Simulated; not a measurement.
# Mn2Ge2Mg2, a composed functional: a self-consistent calculation at fixed positions

Program: an electronic-structure code (development build), plane waves with its own PAW datasets. The cell matches entry 1539680 of the Crystallography Open Database, at 1.026 times its volume per atom.

## Input

Lengths are in Å, energies in eV and positions fractional. Keys for the starting density, mixing and convergence are left out.

```yaml
crystal:
  lattice:
    - [4.004603, 0.0, 0.0]
    - [0.0, 4.004603, 0.0]
    - [0.0, 0.0, 6.609107]
  atoms:
    - { symbol: Mn, position: [0.75, 0.25, 0.5] }
    - { symbol: Mn, position: [0.25, 0.75, 0.5] }
    - { symbol: Ge, position: [0.25, 0.25, 0.7483] }
    - { symbol: Ge, position: [0.75, 0.75, 0.2517] }
    - { symbol: Mg, position: [0.25, 0.25, 0.1623] }
    - { symbol: Mg, position: [0.75, 0.75, 0.8377] }
kpoints:
  mp_grid: { grid: [5, 5, 3], shift: [0.5, 0.5, 0.5] }
magnetization:
  spin_polarized: false
scf:
  occupations: { method: fermi_dirac }
  lower_state_search: "off"
hamiltonian:
  pseudopotentials: { kind: paw }
  xc: { exchange: slater, correlation: lda }
basis:
  ecutwfc: 420
```

## Result

- Free energy: -19916.8771 eV per cell, -3319.4795 eV per atom (its zero depends on the PAW datasets)
- Energy extrapolated to zero smearing: -19916.7359 eV per cell
- Valence electrons: 78
- k-points at the start of the run: 12
- Spin: not polarised

Electrons near each atom are the smooth valence density's integral over a sphere (radii in Å: Mn 1.40, Ge 1.40, Mg 1.40). The spheres may overlap, only waves up to 11 Å⁻¹ are summed, and the values aren't ionic charges.

| Atom | Electrons |
|---|---|
| Mn 1 | 14.49 |
| Mn 2 | 14.49 |
| Ge 3 | 13.07 |
| Ge 4 | 13.07 |
| Mg 5 | 8.90 |
| Mg 6 | 8.90 |

Long-wave Fourier components of the smooth valence density, as its integral over the cell times exp(-iG·r), in electrons:

| h k l | d, Å | Re | Im |
|---|---|---|---|
| 0 0 1 | 6.609 | -18.4 | 0.00 |
| 0 1 1 | 3.425 | 8.07 | 0.00 |
| 0 1 -1 | 3.425 | -8.07 | 0.00 |
| 1 0 1 | 3.425 | 8.07 | 0.00 |
| 1 0 -1 | 3.425 | -8.07 | 0.00 |
| 0 0 2 | 3.305 | -5.13 | 0.00 |
| 1 1 0 | 2.832 | -12.5 | 0.00 |
| 1 -1 0 | 2.832 | 12.5 | 0.00 |
| 1 1 1 | 2.603 | -25.6 | 0.00 |
| 1 1 -1 | 2.603 | -25.6 | 0.00 |
| 1 -1 1 | 2.603 | 25.6 | 0.00 |
| 1 -1 -1 | 2.603 | 25.6 | 0.00 |
| 0 1 2 | 2.549 | -12.0 | 0.00 |
| 0 1 -2 | 2.549 | 12.0 | 0.00 |

This state isn't known to be the ground state.
